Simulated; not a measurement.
# Tb2Zn6, PBE: a self-consistent calculation at fixed positions

Program: an electronic-structure code (development build), plane waves with its own PAW datasets. The cell is a known structure type with other elements put in, then strained and with its atoms displaced. It was generated, and needn't be a real material.

## Input

Lengths are in Å, energies in eV and positions fractional. Keys for the starting density, mixing and convergence are left out.

```yaml
crystal:
  lattice:
    - [5.811437, -0.035994, 0.005984]
    - [-2.93689, 5.028589, 0.012509]
    - [0.004475, 0.013387, 4.360801]
  atoms:
    - { symbol: Tb, position: [0.332379, 0.657103, 0.26412], spin: 6.0 }
    - { symbol: Tb, position: [0.678525, 0.35919, 0.751275], spin: 6.0 }
    - { symbol: Zn, position: [0.823613, 0.643766, 0.275917] }
    - { symbol: Zn, position: [0.153464, 0.821473, 0.766528] }
    - { symbol: Zn, position: [0.33731, 0.170404, 0.242223] }
    - { symbol: Zn, position: [0.190267, 0.366031, 0.755794] }
    - { symbol: Zn, position: [0.817507, 0.138501, 0.250358] }
    - { symbol: Zn, position: [0.659515, 0.816658, 0.761886] }
kpoints:
  mp_grid: { grid: [4, 4, 4], shift: [0.5, 0.5, 0.0] }
magnetization:
  spin_polarized: true
scf:
  occupations: { method: fermi_dirac }
hamiltonian:
  pseudopotentials: { kind: paw }
  xc: pbe
basis:
  ecutwfc: 420
```

## Result

- Free energy: -39801.7370 eV per cell, -4975.2171 eV per atom (its zero depends on the PAW datasets)
- Energy extrapolated to zero smearing: -39801.5148 eV per cell
- Valence electrons: 110
- k-points at the start of the run: 32
- Spin: collinear
- Total spin moment of the cell: about 12.3 μB

Electrons near each atom are the smooth valence density's integral over a sphere (radii in Å: Tb 1.40, Zn 1.40). The spheres may overlap, only waves up to 11 Å⁻¹ are summed, and the values aren't ionic charges. The spin moments are the program's own, from other spheres that don't overlap.

| Atom | Electrons | Spin moment, μB |
|---|---|---|
| Tb 1 | 17.12 | 5.95 |
| Tb 2 | 17.12 | 5.93 |
| Zn 3 | 11.60 | 0.00 |
| Zn 4 | 11.47 | 0.01 |
| Zn 5 | 11.43 | 0.01 |
| Zn 6 | 11.55 | 0.01 |
| Zn 7 | 11.38 | 0.01 |
| Zn 8 | 11.54 | 0.01 |

Long-wave Fourier components of the smooth valence density, as its integral over the cell times exp(-iG·r), in electrons:

| h k l | d, Å | Re | Im |
|---|---|---|---|
| 1 -1 0 | 5.054 | -3.16 | -0.35 |
| 0 1 0 | 5.010 | -11.3 | 3.16 |
| 1 0 0 | 5.000 | -6.77 | 0.95 |
| 0 0 1 | 4.361 | -0.20 | 0.11 |
| 1 -1 -1 | 3.304 | -6.88 | -0.67 |
| 1 -1 1 | 3.300 | 7.09 | 0.43 |
| 0 1 1 | 3.299 | 4.80 | -5.38 |
| 1 0 1 | 3.295 | -5.50 | 0.18 |
| 0 1 -1 | 3.279 | -0.56 | 2.78 |
| 1 0 -1 | 3.279 | 5.26 | -2.46 |
| 1 -2 0 | 2.912 | 6.07 | 2.70 |
| 2 -1 0 | 2.905 | 5.79 | -1.93 |
| 1 1 0 | 2.880 | 5.74 | 2.02 |
| 2 -2 0 | 2.527 | -36.9 | 0.85 |

This state isn't known to be the ground state. An open f shell has many self-consistent states, and a run often ends in a higher one.
